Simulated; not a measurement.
# Lu3SiNi2Mn3, a composed functional: a self-consistent calculation at fixed positions

Program: an electronic-structure code (development build), plane waves with its own PAW datasets. The cell is a known structure type with other elements put in, at an estimated volume. It was generated, and needn't be a real material.

## Input

Lengths are in Å, energies in eV and positions fractional. Keys for the starting density, mixing and convergence are left out.

```yaml
crystal:
  lattice:
    - [3.32528586, 5.75956135, 0.0]
    - [-3.32528586, 5.75956135, 0.0]
    - [0.0, 0.0, 4.0586181]
  atoms:
    - { symbol: Lu, position: [0.566, 0.434, 0.5] }
    - { symbol: Lu, position: [0.434, 0.0, 0.5] }
    - { symbol: Lu, position: [0.0, 0.566, 0.5] }
    - { symbol: Si, position: [0.0, 0.0, 0.5] }
    - { symbol: Ni, position: [0.3333, 0.3334, 0.0] }
    - { symbol: Ni, position: [0.6667, 0.6666, 0.0] }
    - { symbol: Mn, position: [0.249, 0.751, 0.0] }
    - { symbol: Mn, position: [0.751, 0.0, 0.0] }
    - { symbol: Mn, position: [0.0, 0.249, 0.0] }
kpoints:
  mp_grid: { grid: [3, 3, 5], shift: [0.0, 0.0, 0.5] }
magnetization:
  spin_polarized: false
scf:
  occupations: { method: gaussian, width: 0.0127 }
  lower_state_search: "off"
hamiltonian:
  pseudopotentials: { kind: paw }
  xc: { exchange: pbe, correlation: none }
basis:
  ecutwfc: 420
```

## Result

- Free energy: -67680.9292 eV per cell, -7520.1032 eV per atom (its zero depends on the PAW datasets)
- Energy extrapolated to zero smearing: -67680.9277 eV per cell
- Valence electrons: 160
- k-points at the start of the run: 12
- Spin: not polarised

Electrons near each atom are the smooth valence density's integral over a sphere (radii in Å: Lu 1.40, Si 1.40, Ni 1.38, Mn 1.40). The spheres may overlap, only waves up to 11 Å⁻¹ are summed, and the values aren't ionic charges.

| Atom | Electrons |
|---|---|
| Lu 1 | 22.94 |
| Lu 2 | 22.94 |
| Lu 3 | 22.94 |
| Si 4 | 3.48 |
| Ni 5 | 17.75 |
| Ni 6 | 17.75 |
| Mn 7 | 14.47 |
| Mn 8 | 14.47 |
| Mn 9 | 14.47 |

Long-wave Fourier components of the smooth valence density, as its integral over the cell times exp(-iG·r), in electrons:

| h k l | d, Å | Re | Im |
|---|---|---|---|
| 0 1 0 | 5.760 | -18.4 | 0.00 |
| 1 0 0 | 5.760 | -18.4 | 0.00 |
| 1 1 0 | 5.760 | -18.4 | 0.00 |
| 0 0 1 | 4.059 | 5.39 | 0.00 |
| 1 -1 0 | 3.325 | -1.99 | -6.07 |
| 1 2 0 | 3.325 | -1.99 | -6.07 |
| 2 1 0 | 3.325 | -1.99 | 6.07 |
| 0 1 1 | 3.318 | 10.5 | 0.00 |
| 0 1 -1 | 3.318 | 10.5 | 0.00 |
| 1 0 1 | 3.318 | 10.6 | 0.00 |
| 1 0 -1 | 3.318 | 10.6 | 0.00 |
| 1 1 1 | 3.318 | 10.6 | 0.00 |
| 1 1 -1 | 3.318 | 10.6 | 0.00 |
| 0 2 0 | 2.880 | 16.9 | 0.00 |

This state isn't known to be the ground state.
